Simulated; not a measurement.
# Cu12Lu, r2SCAN: a self-consistent calculation at fixed positions

Program: an electronic-structure code (development build), plane waves with its own PAW datasets. The system is an isolated atom, molecule or cluster in a periodic box.

## Input

Lengths are in Å, energies in eV and positions fractional. Keys for the starting density, mixing and convergence are left out.

```yaml
crystal:
  lattice:
    - [13.962279, 0.0, 0.0]
    - [0.0, 13.845725, 0.0]
    - [0.0, 0.0, 14.265581]
  atoms:
    - { symbol: Cu, position: [0.449832751, 0.545649128, 0.31803166] }
    - { symbol: Cu, position: [0.605718533, 0.571034612, 0.364721538] }
    - { symbol: Cu, position: [0.515936899, 0.672324389, 0.611760564] }
    - { symbol: Cu, position: [0.641019838, 0.636271554, 0.508816037] }
    - { symbol: Cu, position: [0.356976829, 0.650367032, 0.566851458] }
    - { symbol: Cu, position: [0.324940253, 0.584998168, 0.417771687] }
    - { symbol: Cu, position: [0.586397602, 0.352497377, 0.548969676] }
    - { symbol: Cu, position: [0.675059747, 0.474253323, 0.478957426] }
    - { symbol: Cu, position: [0.358946971, 0.424186098, 0.38599104] }
    - { symbol: Cu, position: [0.425928871, 0.327675611, 0.503480933] }
    - { symbol: Cu, position: [0.423743683, 0.551794623, 0.68196834] }
    - { symbol: Cu, position: [0.459827682, 0.390693706, 0.651237753] }
    - { symbol: Lu, position: [0.486714916, 0.514889833, 0.503242552] }
kpoints:
  mp_grid: { grid: [1, 1, 1], shift: [0.0, 0.0, 0.0] }
magnetization:
  spin_polarized: false
scf:
  occupations: { method: fermi_dirac }
  lower_state_search: "off"
hamiltonian:
  pseudopotentials: { kind: paw }
  xc: r2scan
basis:
  ecutwfc: 500
```

## Result

- Free energy: -94300.0331 eV per cell, -7253.8487 eV per atom (its zero depends on the PAW datasets)
- Energy extrapolated to zero smearing: -94299.8026 eV per cell
- Valence electrons: 253
- k-points at the start of the run: 1
- Spin: not polarised

Electrons near each atom are the smooth valence density's integral over a sphere (radii in Å: Cu 1.40, Lu 1.40). The spheres may overlap, only waves up to 11 Å⁻¹ are summed, and the values aren't ionic charges.

| Atom | Electrons |
|---|---|
| Cu 1 | 18.47 |
| Cu 2 | 18.49 |
| Cu 3 | 18.45 |
| Cu 4 | 18.46 |
| Cu 5 | 18.42 |
| Cu 6 | 18.44 |
| Cu 7 | 18.43 |
| Cu 8 | 18.46 |
| Cu 9 | 18.45 |
| Cu 10 | 18.43 |
| Cu 11 | 18.44 |
| Cu 12 | 18.43 |
| Lu 13 | 23.08 |

Long-wave Fourier components of the smooth valence density, as its integral over the cell times exp(-iG·r), in electrons:

| h k l | d, Å | Re | Im |
|---|---|---|---|
| 0 0 1 | 14.266 | -199 | 4.49 |
| 1 0 0 | 13.962 | -195 | -21.1 |
| 0 1 0 | 13.846 | -195 | 22.0 |
| 1 0 1 | 9.978 | 151 | -3.81 |
| 1 0 -1 | 9.978 | 150 | 21.0 |
| 0 1 1 | 9.935 | 151 | -6.49 |
| 0 1 -1 | 9.935 | 149 | -21.1 |
| 1 1 0 | 9.831 | 150 | 3.73 |
| 1 -1 0 | 9.831 | 148 | 28.0 |
| 1 1 1 | 8.095 | -114 | 8.82 |
| 1 1 -1 | 8.095 | -110 | -7.67 |
| 1 -1 1 | 8.095 | -110 | -16.5 |
| 1 -1 -1 | 8.095 | -112 | -3.95 |
| 0 0 2 | 7.133 | 86.0 | -6.42 |

This state isn't known to be the ground state.
